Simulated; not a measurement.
# Cu2La4Se8, r2SCAN: a self-consistent calculation at fixed positions

Program: an electronic-structure code (development build), plane waves with its own PAW datasets. The cell is a known structure type with other elements put in, at an estimated volume. It was generated, and needn't be a real material.

## Input

Lengths are in Å, energies in eV and positions fractional. Keys for the starting density, mixing and convergence are left out.

```yaml
crystal:
  lattice:
    - [0.0, 5.585109, 5.585109]
    - [5.585109, 0.0, 5.585109]
    - [5.585109, 5.585109, 0.0]
  atoms:
    - { symbol: Cu, position: [0.125, 0.125, 0.125] }
    - { symbol: Cu, position: [0.875, 0.875, 0.875] }
    - { symbol: La, position: [0.5, 0.5, 0.5] }
    - { symbol: La, position: [0.0, 0.5, 0.5] }
    - { symbol: La, position: [0.5, 0.5, 0.0] }
    - { symbol: La, position: [0.5, 0.0, 0.5] }
    - { symbol: Se, position: [0.25525, 0.25525, 0.25525] }
    - { symbol: Se, position: [0.26575, 0.74475, 0.74475] }
    - { symbol: Se, position: [0.25525, 0.25525, 0.73425] }
    - { symbol: Se, position: [0.74475, 0.26575, 0.74475] }
    - { symbol: Se, position: [0.73425, 0.25525, 0.25525] }
    - { symbol: Se, position: [0.74475, 0.74475, 0.74475] }
    - { symbol: Se, position: [0.25525, 0.73425, 0.25525] }
    - { symbol: Se, position: [0.74475, 0.74475, 0.26575] }
kpoints:
  mp_grid: { grid: [3, 3, 3], shift: [0.0, 0.0, 0.0] }
magnetization:
  spin_polarized: false
scf:
  occupations: { method: fermi_dirac, width: 0.0141 }
  lower_state_search: "off"
hamiltonian:
  pseudopotentials: { kind: paw }
  xc: r2scan
basis:
  ecutwfc: 500
```

## Result

- Free energy: -82161.0193 eV per cell, -5868.6442 eV per atom (its zero depends on the PAW datasets)
- Energy extrapolated to zero smearing: -82161.0150 eV per cell
- Valence electrons: 210
- k-points at the start of the run: 4
- Spin: not polarised

Electrons near each atom are the smooth valence density's integral over a sphere (radii in Å: Cu 1.40, La 1.40, Se 1.40). The spheres may overlap, only waves up to 11 Å⁻¹ are summed, and the values aren't ionic charges.

| Atom | Electrons |
|---|---|
| Cu 1 | 18.27 |
| Cu 2 | 18.27 |
| La 3 | 8.48 |
| La 4 | 8.48 |
| La 5 | 8.48 |
| La 6 | 8.48 |
| Se 7 | 15.30 |
| Se 8 | 15.30 |
| Se 9 | 15.30 |
| Se 10 | 15.30 |
| Se 11 | 15.30 |
| Se 12 | 15.30 |
| Se 13 | 15.30 |
| Se 14 | 15.30 |

Long-wave Fourier components of the smooth valence density, as its integral over the cell times exp(-iG·r), in electrons:

| h k l | d, Å | Re | Im |
|---|---|---|---|
| 0 0 1 | 6.449 | 2.29 | 0.00 |
| 0 1 0 | 6.449 | 2.29 | 0.00 |
| 1 0 0 | 6.449 | 2.29 | 0.00 |
| 1 1 1 | 6.449 | -2.29 | 0.00 |
| 1 2 1 | 3.949 | -32.4 | 0.00 |
| 2 1 1 | 3.949 | -32.4 | 0.00 |
| 0 1 -1 | 3.949 | 32.4 | 0.00 |
| 1 0 -1 | 3.949 | 32.4 | 0.00 |
| 1 1 2 | 3.949 | -32.4 | 0.00 |
| 1 -1 0 | 3.949 | 32.4 | 0.00 |
| 0 1 2 | 3.368 | -29.5 | 0.00 |
| 0 2 1 | 3.368 | -29.5 | 0.00 |
| 1 0 2 | 3.368 | -29.5 | 0.00 |
| 1 1 -1 | 3.368 | 29.5 | 0.00 |

This state isn't known to be the ground state.
